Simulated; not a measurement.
# W2Sb6, PBE with spin-orbit coupling: a self-consistent calculation at fixed positions

Program: an electronic-structure code (development build), plane waves with its own PAW datasets. The cell is a known structure type with other elements put in, at an estimated volume. It was generated, and needn't be a real material.

## Input

Lengths are in Å, energies in eV and positions fractional. Keys for the starting density, mixing and convergence are left out.

```yaml
crystal:
  lattice:
    - [7.548096, 0.0, 0.0]
    - [0.0, 7.548096, 0.0]
    - [0.0, 0.0, 5.600544]
  atoms:
    - { symbol: W, position: [0.25, 0.25, 0.9336], spin: 1, spin_axis: [0.0, 0.0, 1.0] }
    - { symbol: W, position: [0.75, 0.75, 0.0664], spin: 1, spin_axis: [0.0, 0.0, 1.0] }
    - { symbol: Sb, position: [0.0, 0.0, 0.0] }
    - { symbol: Sb, position: [0.5, 0.0, 0.0] }
    - { symbol: Sb, position: [0.5, 0.5, 0.0] }
    - { symbol: Sb, position: [0.0, 0.5, 0.0] }
    - { symbol: Sb, position: [0.25, 0.25, 0.494] }
    - { symbol: Sb, position: [0.75, 0.75, 0.506] }
kpoints:
  mp_grid: { grid: [3, 3, 3], shift: [0.0, 0.0, 0.5] }
magnetization:
  noncollinear: true
  spin_orbit: true
scf:
  occupations: { method: fermi_dirac }
hamiltonian:
  pseudopotentials: { kind: paw_fr }
  xc: pbe
basis:
  ecutwfc: 420
```

## Result

- Free energy: -59733.6833 eV per cell, -7466.7104 eV per atom (its zero depends on the PAW datasets)
- Energy extrapolated to zero smearing: -59733.5354 eV per cell
- Valence electrons: 118
- k-points at the start of the run: 6
- Spin: spinor wavefunctions, with every site's spin moment under 0.01 μB

Electrons near each atom are the smooth valence density's integral over a sphere (radii in Å: W 1.40, Sb 1.40). The spheres may overlap, only waves up to 11 Å⁻¹ are summed, and the values aren't ionic charges.

| Atom | Electrons |
|---|---|
| W 1 | 12.46 |
| W 2 | 12.46 |
| Sb 3 | 13.07 |
| Sb 4 | 13.07 |
| Sb 5 | 13.07 |
| Sb 6 | 13.07 |
| Sb 7 | 13.11 |
| Sb 8 | 13.11 |

Long-wave Fourier components of the smooth valence density, as its integral over the cell times exp(-iG·r), in electrons:

| h k l | d, Å | Re | Im |
|---|---|---|---|
| 0 0 1 | 5.601 | 45.9 | 0.00 |
| 1 1 0 | 5.337 | -47.1 | 0.00 |
| 1 -1 0 | 5.337 | 47.1 | 0.00 |
| 0 1 1 | 4.498 | 7.60 | 0.00 |
| 0 1 -1 | 4.498 | -7.60 | 0.00 |
| 1 0 1 | 4.498 | 7.60 | 0.00 |
| 1 0 -1 | 4.498 | -7.60 | 0.00 |
| 1 1 1 | 3.864 | 4.09 | 0.00 |
| 1 1 -1 | 3.864 | 4.09 | 0.00 |
| 1 -1 1 | 3.864 | -4.09 | 0.00 |
| 1 -1 -1 | 3.864 | -4.09 | 0.00 |
| 0 2 0 | 3.774 | 2.53 | 0.00 |
| 2 0 0 | 3.774 | 2.53 | 0.00 |
| 0 2 1 | 3.130 | 41.0 | 0.00 |

This state isn't known to be the ground state.
